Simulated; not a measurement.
# Ba6Zn2Ta4O18, LDA: a self-consistent calculation at fixed positions

Program: an electronic-structure code (development build), plane waves with its own PAW datasets. The cell is a slab in vacuum. It was generated, and needn't be a real material.

## Input

Lengths are in Å, energies in eV and positions fractional. Keys for the starting density, mixing and convergence are left out.

```yaml
crystal:
  lattice:
    - [8.925618, 0.0, 0.0]
    - [-1.810324, 5.296801, 0.0]
    - [0.0, 0.0, 24.60952807]
  atoms:
    - { symbol: Ba, position: [0.368834, 0.955256, 0.49377972] }
    - { symbol: Ba, position: [0.045483, 0.31468, 0.65460532] }
    - { symbol: Ba, position: [0.265115, 0.417607, 0.38287049] }
    - { symbol: Ba, position: [0.927965, 0.762958, 0.53858741] }
    - { symbol: Ba, position: [0.813012, 0.218109, 0.43621848] }
    - { symbol: Ba, position: [0.493512, 0.538726, 0.60268941] }
    - { symbol: Zn, position: [0.503446, 0.035515, 0.34638891] }
    - { symbol: Zn, position: [0.160414, 0.374456, 0.51782943] }
    - { symbol: Ta, position: [0.042674, 0.835437, 0.40928645] }
    - { symbol: Ta, position: [0.720163, 0.14896, 0.57306077] }
    - { symbol: Ta, position: [0.57959, 0.548533, 0.45733291] }
    - { symbol: Ta, position: [0.267222, 0.925593, 0.6208156] }
    - { symbol: O, position: [0.983233, 0.048172, 0.34539468] }
    - { symbol: O, position: [0.643241, 0.354506, 0.51673482] }
    - { symbol: O, position: [0.818293, 0.709389, 0.43278688] }
    - { symbol: O, position: [0.473301, 0.027407, 0.60406853] }
    - { symbol: O, position: [0.975524, 0.508839, 0.34826199] }
    - { symbol: O, position: [0.653487, 0.85555, 0.51302581] }
    - { symbol: O, position: [0.098069, 0.584335, 0.45519981] }
    - { symbol: O, position: [0.770556, 0.938734, 0.6255228] }
    - { symbol: O, position: [0.255375, 0.921865, 0.37643643] }
    - { symbol: O, position: [0.932073, 0.249962, 0.54165389] }
    - { symbol: O, position: [0.071086, 0.086669, 0.45716378] }
    - { symbol: O, position: [0.781162, 0.421739, 0.6265447] }
    - { symbol: O, position: [0.376584, 0.474314, 0.48906936] }
    - { symbol: O, position: [0.061776, 0.834398, 0.64815624] }
    - { symbol: O, position: [0.534364, 0.795919, 0.40761253] }
    - { symbol: O, position: [0.229173, 0.160047, 0.56969081] }
    - { symbol: O, position: [0.551636, 0.315569, 0.40063155] }
    - { symbol: O, position: [0.203529, 0.636359, 0.57488011] }
kpoints:
  mp_grid: { grid: [2, 4, 1], shift: [0.5, 0.5, 0.0] }
magnetization:
  spin_polarized: false
scf:
  occupations: { method: fermi_dirac }
  lower_state_search: "off"
hamiltonian:
  pseudopotentials: { kind: paw }
  xc: lda
efield:
  axis: 3
  dipole_correction: true
  amplitude: 0.196
basis:
  ecutwfc: 420
```

## Result

- Free energy: -89919.4829 eV per cell, -2997.3161 eV per atom (its zero depends on the PAW datasets)
- Energy extrapolated to zero smearing: -89919.3407 eV per cell
- Valence electrons: 244
- k-points at the start of the run: 4
- Spin: not polarised

Electrons near each atom are the smooth valence density's integral over a sphere (radii in Å: Ba 1.40, Zn 1.40, Ta 1.40, O 0.95). The spheres may overlap, only waves up to 11 Å⁻¹ are summed, and the values aren't ionic charges.

| Atom | Electrons |
|---|---|
| Ba 1 | 7.45 |
| Ba 2 | 7.36 |
| Ba 3 | 7.42 |
| Ba 4 | 7.44 |
| Ba 5 | 7.45 |
| Ba 6 | 7.39 |
| Zn 7 | 11.09 |
| Zn 8 | 12.04 |
| Ta 9 | 12.11 |
| Ta 10 | 11.93 |
| Ta 11 | 12.10 |
| Ta 12 | 12.47 |
| O 13 | 5.40 |
| O 14 | 5.77 |
| O 15 | 5.73 |
| O 16 | 5.83 |
| O 17 | 5.36 |
| O 18 | 5.69 |
| O 19 | 5.71 |
| O 20 | 5.65 |
| O 21 | 5.62 |
| O 22 | 5.72 |
| O 23 | 5.82 |
| O 24 | 5.61 |
| O 25 | 5.77 |
| O 26 | 5.67 |
| O 27 | 5.66 |
| O 28 | 5.72 |
| O 29 | 5.72 |
| O 30 | 5.73 |

Long-wave Fourier components of the smooth valence density, as its integral over the cell times exp(-iG·r), in electrons:

| h k l | d, Å | Re | Im |
|---|---|---|---|
| 0 0 1 | 24.610 | -201 | -0.95 |
| 0 0 2 | 12.305 | 99.0 | 0.34 |
| 1 0 0 | 8.446 | 7.68 | -9.49 |
| 0 0 3 | 8.203 | -1.11 | 1.56 |
| 1 0 1 | 7.989 | -4.68 | 10.7 |
| 1 0 -1 | 7.989 | -2.91 | 1.12 |
| 1 0 2 | 6.963 | -2.15 | -2.07 |
| 1 0 -2 | 6.963 | -4.96 | 5.64 |
| 0 0 4 | 6.152 | -44.7 | -2.44 |
| 1 0 3 | 5.885 | 5.75 | -9.60 |
| 1 0 -3 | 5.885 | 6.65 | -5.08 |
| 1 -1 0 | 5.330 | -9.71 | -4.13 |
| 0 1 0 | 5.297 | 11.6 | -4.01 |
| 1 -1 1 | 5.209 | -0.65 | -2.16 |

This state isn't known to be the ground state.
